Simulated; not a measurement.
# Na2GeAu2, BLYP: a self-consistent calculation at fixed positions

Program: an electronic-structure code (development build), plane waves with its own PAW datasets. The cell is a crystal's, with a point defect. It was generated, and needn't be a real material.

## Input

Lengths are in Å, energies in eV and positions fractional. Keys for the starting density, mixing and convergence are left out.

```yaml
crystal:
  lattice:
    - [-2.257355, 3.573883, 3.706872]
    - [4.456963, 0.009708, -0.043238]
    - [2.273245, 3.596517, -3.719295]
  atoms:
    - { symbol: Na, position: [0.589786, 0.574904, 0.41582] }
    - { symbol: Na, position: [0.223373, 0.725578, 0.758463] }
    - { symbol: Ge, position: [0.663623, 0.351125, 0.943369] }
    - { symbol: Au, position: [0.173573, 0.032072, 0.172744] }
    - { symbol: Au, position: [0.756053, 0.965842, 0.816117] }
kpoints:
  mp_grid: { grid: [4, 5, 4], shift: [0.5, 0.0, 0.0] }
magnetization:
  spin_polarized: false
scf:
  occupations: { method: fermi_dirac }
  lower_state_search: "off"
hamiltonian:
  pseudopotentials: { kind: paw }
  xc: blyp
basis:
  ecutwfc: 420
```

## Result

- Free energy: -33637.0088 eV per cell, -6727.4018 eV per atom (its zero depends on the PAW datasets)
- Energy extrapolated to zero smearing: -33636.9722 eV per cell
- Valence electrons: 70
- k-points at the start of the run: 40
- Spin: not polarised

Electrons near each atom are the smooth valence density's integral over a sphere (radii in Å: Na 1.40, Ge 1.40, Au 1.40). The spheres may overlap, only waves up to 11 Å⁻¹ are summed, and the values aren't ionic charges.

| Atom | Electrons |
|---|---|
| Na 1 | 8.31 |
| Na 2 | 8.37 |
| Ge 3 | 13.08 |
| Au 4 | 17.77 |
| Au 5 | 18.02 |

Long-wave Fourier components of the smooth valence density, as its integral over the cell times exp(-iG·r), in electrons:

| h k l | d, Å | Re | Im |
|---|---|---|---|
| 0 0 1 | 5.152 | 18.8 | 8.51 |
| 1 0 0 | 5.135 | -3.58 | 8.58 |
| 1 -1 -1 | 3.849 | 13.8 | 8.49 |
| 0 1 1 | 3.792 | 3.61 | -10.5 |
| 0 1 0 | 3.782 | 13.3 | 1.83 |
| 1 -1 0 | 3.777 | 7.98 | -8.17 |
| 1 0 -1 | 3.691 | 20.7 | 7.57 |
| 1 0 1 | 3.585 | -13.9 | 1.85 |
| 1 -1 -2 | 2.670 | 9.58 | -7.72 |
| 2 -1 -1 | 2.660 | 22.4 | -4.13 |
| 0 1 2 | 2.631 | -20.0 | -19.8 |
| 1 1 0 | 2.621 | 18.9 | -4.09 |
| 0 1 -1 | 2.621 | 14.7 | -9.14 |
| 2 -1 0 | 2.616 | -11.1 | 4.84 |

This state isn't known to be the ground state.
